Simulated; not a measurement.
# O4Mo2, BLYP: a self-consistent calculation at fixed positions

Program: an electronic-structure code (development build), plane waves with its own PAW datasets. The cell is strained, with displaced atoms. It was generated, and needn't be a real material.

## Input

Lengths are in Å, energies in eV and positions fractional. Keys for the starting density, mixing and convergence are left out.

```yaml
crystal:
  lattice:
    - [4.986438, -0.057982, -0.014436]
    - [-0.057982, 4.935334, -0.017901]
    - [-0.008379, -0.010391, 2.874582]
  atoms:
    - { symbol: O, position: [0.278334, 0.300317, 0.980154] }
    - { symbol: O, position: [0.200145, 0.792528, 0.481579] }
    - { symbol: O, position: [0.708782, 0.725459, 0.969823] }
    - { symbol: O, position: [0.778695, 0.199029, 0.536217] }
    - { symbol: Mo, position: [0.000933, 0.010203, 0.016454] }
    - { symbol: Mo, position: [0.48806, 0.499366, 0.462243] }
kpoints:
  mp_grid: { grid: [4, 4, 6], shift: [0.0, 0.0, 0.0] }
magnetization:
  spin_polarized: false
scf:
  occupations: { method: fermi_dirac, width: 0.0584 }
  lower_state_search: "off"
hamiltonian:
  pseudopotentials: { kind: paw }
  xc: blyp
basis:
  ecutwfc: 420
```

## Result

- Free energy: -12217.3518 eV per cell, -2036.2253 eV per atom (its zero depends on the PAW datasets)
- Energy extrapolated to zero smearing: -12217.3356 eV per cell
- Valence electrons: 52
- k-points at the start of the run: 52
- Spin: not polarised

Electrons near each atom are the smooth valence density's integral over a sphere (radii in Å: O 0.95, Mo 1.40). The spheres may overlap, only waves up to 11 Å⁻¹ are summed, and the values aren't ionic charges.

| Atom | Electrons |
|---|---|
| O 1 | 5.80 |
| O 2 | 5.73 |
| O 3 | 5.71 |
| O 4 | 5.72 |
| Mo 5 | 13.07 |
| Mo 6 | 12.88 |

Long-wave Fourier components of the smooth valence density, as the integral over the cell of the density times exp(-iG·r), in electrons:

| h k l | d, Å | Re | Im |
|---|---|---|---|
| 1 0 0 | 4.985 | 0.32 | -0.76 |
| 0 1 0 | 4.934 | 0.59 | -0.42 |
| 1 -1 0 | 3.549 | 18.8 | 1.98 |
| 1 1 0 | 3.467 | 18.1 | 1.31 |
| 0 0 1 | 2.874 | 0.19 | -0.59 |
| 1 0 -1 | 2.497 | 10.2 | -0.30 |
| 2 0 0 | 2.493 | -1.47 | -0.61 |
| 0 1 -1 | 2.492 | 7.09 | -1.10 |
| 1 0 1 | 2.484 | 6.84 | 0.80 |
| 0 1 1 | 2.476 | 8.94 | 0.30 |
| 0 2 0 | 2.467 | -0.98 | 0.04 |
| 2 -1 0 | 2.246 | -6.34 | -1.28 |
| 1 -1 1 | 2.235 | 12.1 | -0.03 |
| 1 -1 -1 | 2.232 | 13.3 | 2.08 |

This state isn't known to be the ground state.
